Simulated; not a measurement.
# In2Sb2, HSE06 with spin-orbit coupling: a self-consistent calculation at fixed positions

Program: an electronic-structure code (development build), plane waves with its own PAW datasets. The cell is strained, with displaced atoms. It was generated, and needn't be a real material.

## Input

Lengths are in Å, energies in eV and positions fractional. Keys for the starting density, mixing and convergence are left out.

```yaml
crystal:
  lattice:
    - [-3.332305, 6.461873, 3.50273]
    - [3.230803, 0.055962, 3.289304]
    - [3.262362, 3.183764, 0.024403]
  atoms:
    - { symbol: In, position: [0.008339, 0.981893, 0.031319] }
    - { symbol: In, position: [0.514112, 0.524109, 0.956908] }
    - { symbol: Sb, position: [0.112359, 0.412091, 0.236822] }
    - { symbol: Sb, position: [0.63053, 0.867533, 0.275261] }
kpoints:
  mp_grid: { grid: [1, 3, 3], shift: [0, 0, 0] }
magnetization:
  noncollinear: true
  spin_orbit: true
scf:
  occupations: { method: fermi_dirac }
hamiltonian:
  pseudopotentials: { kind: paw_fr }
  xc: hse06
basis:
  ecutwfc: 420
```

## Result

The hybrid ran on the mesh above. Its free energy and density were then corrected to a 3×5×5 mesh, by adding the change that a PBE run showed between the two meshes.

- Free energy: -24172.9048 eV per cell, -6043.2262 eV per atom (its zero depends on the PAW datasets)
- Valence electrons: 56
- k-points at the start of the run: 5
- Spin: spinor wavefunctions, with every site's spin moment under 0.01 μB

Electrons near each atom are the smooth valence density's integral over a sphere (radii in Å: In 1.40, Sb 1.40). The spheres may overlap, only waves up to 11 Å⁻¹ are summed, and the values aren't ionic charges.

| Atom | Electrons |
|---|---|
| In 1 | 11.54 |
| In 2 | 11.47 |
| Sb 3 | 13.23 |
| Sb 4 | 13.23 |

Long-wave Fourier components of the smooth valence density, as its integral over the cell times exp(-iG·r), in electrons:

| h k l | d, Å | Re | Im |
|---|---|---|---|
| 1 0 0 | 7.714 | 1.10 | 1.55 |
| 0 1 1 | 3.925 | 0.35 | -1.57 |
| 0 1 0 | 3.923 | -1.89 | 4.69 |
| 2 0 0 | 3.857 | 18.9 | -23.7 |
| 1 0 1 | 3.834 | 2.51 | -6.49 |
| 1 1 1 | 3.780 | 20.1 | 20.0 |
| 0 0 1 | 3.740 | 16.5 | -20.1 |
| 1 -1 0 | 3.695 | 15.2 | 19.4 |
| 1 1 0 | 3.328 | -3.06 | -0.08 |
| 1 -1 -1 | 3.271 | -2.77 | -4.32 |
| 2 0 1 | 3.191 | -2.68 | -1.73 |
| 1 0 -1 | 3.035 | 1.25 | 3.01 |
| 2 1 1 | 3.034 | -1.19 | 0.32 |
| 2 -1 0 | 2.947 | -3.67 | 1.26 |

This state isn't known to be the ground state.
